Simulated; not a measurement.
# InNb3, a composed functional: a self-consistent calculation at fixed positions

Program: an electronic-structure code (development build), plane waves with its own PAW datasets. The cell is a known structure type with other elements put in, at an estimated volume. It was generated, and needn't be a real material.

## Input

Lengths are in Å, energies in eV and positions fractional. Keys for the starting density, mixing and convergence are left out.

```yaml
crystal:
  lattice:
    - [5.155692, 0.0, 0.0]
    - [0.0, 5.155692, 0.0]
    - [0.0, 0.0, 5.155692]
  atoms:
    - { symbol: In, position: [0.0, 0.0, 0.0] }
    - { symbol: Nb, position: [0.5, 0.0, 0.5] }
    - { symbol: Nb, position: [0.0, 0.5, 0.5] }
    - { symbol: Nb, position: [0.5, 0.5, 0.0] }
kpoints:
  mp_grid: { grid: [2, 2, 2], shift: [0, 0, 0] }
magnetization:
  spin_polarized: false
scf:
  occupations: { method: fermi_dirac, width: 0.0157 }
hamiltonian:
  pseudopotentials: { kind: paw }
  xc:
    exchange: pbe
    correlation: pbe
    exx: { coeff: 0.46, omega: 0.138 }
basis:
  ecutwfc: 420
```

## Result

The hybrid ran on the mesh above. Its free energy and density were then corrected to a 4×4×4 mesh, by adding the change that a PBE run showed between the two meshes.

- Free energy: -19263.2805 eV per cell, -4815.8201 eV per atom (its zero depends on the PAW datasets)
- Valence electrons: 52
- k-points at the start of the run: 4
- Spin: not polarised

Electrons near each atom are the smooth valence density's integral over a sphere (radii in Å: In 1.40, Nb 1.40). The spheres may overlap, only waves up to 11 Å⁻¹ are summed, and the values aren't ionic charges.

| Atom | Electrons |
|---|---|
| In 1 | 11.15 |
| Nb 2 | 10.62 |
| Nb 3 | 10.62 |
| Nb 4 | 10.62 |

Long-wave Fourier components of the smooth valence density, as the integral over the cell of the density times exp(-iG·r), in electrons:

| h k l | d, Å | Re | Im |
|---|---|---|---|
| 0 0 1 | 5.156 | 0.38 | 0.00 |
| 0 1 0 | 5.156 | 0.38 | 0.00 |
| 1 0 0 | 5.156 | 0.38 | 0.00 |
| 0 1 1 | 3.646 | 0.87 | 0.00 |
| 0 1 -1 | 3.646 | 0.87 | 0.00 |
| 1 0 1 | 3.646 | 0.87 | 0.00 |
| 1 0 -1 | 3.646 | 0.87 | 0.00 |
| 1 1 0 | 3.646 | 0.87 | 0.00 |
| 1 -1 0 | 3.646 | 0.87 | 0.00 |
| 1 1 1 | 2.977 | 26.9 | 0.00 |
| 1 1 -1 | 2.977 | 26.9 | 0.00 |
| 1 -1 1 | 2.977 | 26.9 | 0.00 |
| 1 -1 -1 | 2.977 | 26.9 | 0.00 |
| 0 0 2 | 2.578 | 22.8 | 0.00 |

This state isn't known to be the ground state.
